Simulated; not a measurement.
# Na5SRuO2, PBE: a self-consistent calculation at fixed positions

Program: an electronic-structure code (development build), plane waves with its own PAW datasets. The cell is a known structure type with other elements put in, at an estimated volume. It was generated, and needn't be a real material.

## Input

Lengths are in Å, energies in eV and positions fractional. Keys for the starting density, mixing and convergence are left out.

```yaml
crystal:
  lattice:
    - [4.598281, 0.0, 0.0]
    - [0.0, 4.598281, 0.0]
    - [0.0, 0.0, 8.056517]
  atoms:
    - { symbol: Na, position: [0.0, 0.0, 0.5] }
    - { symbol: S, position: [0.5, 0.5, 0.5] }
    - { symbol: Na, position: [0.0, 0.5, 0.2558] }
    - { symbol: Na, position: [0.5, 0.0, 0.2558] }
    - { symbol: Na, position: [0.0, 0.5, 0.7442] }
    - { symbol: Na, position: [0.5, 0.0, 0.7442] }
    - { symbol: Ru, position: [0.0, 0.0, 0.0] }
    - { symbol: O, position: [0.0, 0.0, 0.2187] }
    - { symbol: O, position: [0.0, 0.0, 0.7813] }
kpoints:
  mp_grid: { grid: [4, 4, 3], shift: [0.0, 0.0, 0.5] }
magnetization:
  spin_polarized: false
scf:
  occupations: { method: gaussian, width: 0.0571 }
  lower_state_search: "off"
hamiltonian:
  pseudopotentials: { kind: paw }
  xc: pbe
basis:
  ecutwfc: 420
```

## Result

- Free energy: -15349.9663 eV per cell, -1705.5518 eV per atom (its zero depends on the PAW datasets)
- Energy extrapolated to zero smearing: -15349.9482 eV per cell
- Valence electrons: 79
- k-points at the start of the run: 12
- Spin: not polarised

Electrons near each atom are the smooth valence density's integral over a sphere (radii in Å: Na 1.40, S 1.32, Ru 1.40, O 0.95). The spheres may overlap, only waves up to 11 Å⁻¹ are summed, and the values aren't ionic charges.

| Atom | Electrons |
|---|---|
| Na 1 | 8.39 |
| S 2 | 5.25 |
| Na 3 | 8.37 |
| Na 4 | 8.37 |
| Na 5 | 8.37 |
| Na 6 | 8.37 |
| Ru 7 | 15.97 |
| O 8 | 5.78 |
| O 9 | 5.78 |

Long-wave Fourier components of the smooth valence density, as its integral over the cell times exp(-iG·r), in electrons:

| h k l | d, Å | Re | Im |
|---|---|---|---|
| 0 0 1 | 8.056 | 2.07 | 0.00 |
| 0 1 0 | 4.598 | 26.7 | 0.00 |
| 1 0 0 | 4.598 | 26.7 | 0.00 |
| 0 0 2 | 4.028 | -15.5 | 0.00 |
| 0 1 1 | 3.994 | 10.4 | 0.00 |
| 0 1 -1 | 3.994 | 10.4 | 0.00 |
| 1 0 1 | 3.994 | 10.4 | 0.00 |
| 1 0 -1 | 3.994 | 10.4 | 0.00 |
| 1 1 0 | 3.252 | 2.03 | 0.00 |
| 1 -1 0 | 3.252 | 2.03 | 0.00 |
| 0 1 2 | 3.030 | 5.23 | 0.00 |
| 0 1 -2 | 3.030 | 5.23 | 0.00 |
| 1 0 2 | 3.030 | 5.23 | 0.00 |
| 1 0 -2 | 3.030 | 5.23 | 0.00 |

This state isn't known to be the ground state.
